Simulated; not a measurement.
# IrLiGa2, r2SCAN0: a self-consistent calculation at fixed positions

Program: an electronic-structure code (development build), plane waves with its own PAW datasets. The cell is strained, with displaced atoms. It was generated, and needn't be a real material.

## Input

Lengths are in Å, energies in eV and positions fractional. Keys for the starting density, mixing and convergence are left out.

```yaml
crystal:
  lattice:
    - [-0.021833, 2.992142, 2.999215]
    - [3.129808, -0.075865, 3.053247]
    - [3.076285, 2.992651, -0.022342]
  atoms:
    - { symbol: Ir, position: [0.996127, 0.012974, 0.001088] }
    - { symbol: Li, position: [0.502267, 0.502465, 0.498223] }
    - { symbol: Ga, position: [0.253979, 0.232479, 0.252156] }
    - { symbol: Ga, position: [0.752535, 0.746905, 0.741061] }
kpoints:
  mp_grid: { grid: [3, 3, 3], shift: [0, 0, 0] }
magnetization:
  spin_polarized: false
scf:
  occupations: { method: methfessel_paxton, width: 0.1016 }
hamiltonian:
  pseudopotentials: { kind: paw }
  xc: r2scan0
basis:
  ecutwfc: 500
```

## Result

The hybrid ran on the mesh above. Its free energy and density were then corrected to a 5×5×5 mesh, by adding the change that an r2SCAN run showed between the two meshes.

- Free energy: -19730.5034 eV per cell, -4932.6258 eV per atom (its zero depends on the PAW datasets)
- Valence electrons: 46
- k-points at the start of the run: 14
- Spin: not polarised

Electrons near each atom are the smooth valence density's integral over a sphere (radii in Å: Ir 1.40, Li 1.40, Ga 1.40). The spheres may overlap, only waves up to 11 Å⁻¹ are summed, and the values aren't ionic charges.

| Atom | Electrons |
|---|---|
| Ir 1 | 16.19 |
| Li 2 | 3.06 |
| Ga 3 | 12.13 |
| Ga 4 | 12.10 |

Long-wave Fourier components of the smooth valence density, as its integral over the cell times exp(-iG·r), in electrons:

| h k l | d, Å | Re | Im |
|---|---|---|---|
| 0 1 0 | 3.604 | 10.5 | -0.88 |
| 0 0 1 | 3.522 | 8.81 | -0.12 |
| 1 0 0 | 3.519 | 9.39 | 0.32 |
| 1 1 1 | 3.486 | 9.29 | -0.72 |
| 0 1 1 | 3.113 | -6.16 | -2.55 |
| 1 1 0 | 3.037 | -6.20 | -1.46 |
| 1 0 1 | 3.029 | -6.21 | 0.15 |
| 1 -1 0 | 2.198 | 22.9 | -0.58 |
| 1 2 1 | 2.184 | 22.7 | 0.94 |
| 0 1 -1 | 2.172 | 22.7 | 0.12 |
| 1 0 -1 | 2.163 | 22.6 | -0.46 |
| 1 1 2 | 2.145 | 22.4 | 0.82 |
| 2 1 1 | 2.118 | 22.2 | 0.36 |
| 0 2 1 | 1.891 | 2.77 | -0.95 |

This state isn't known to be the ground state.
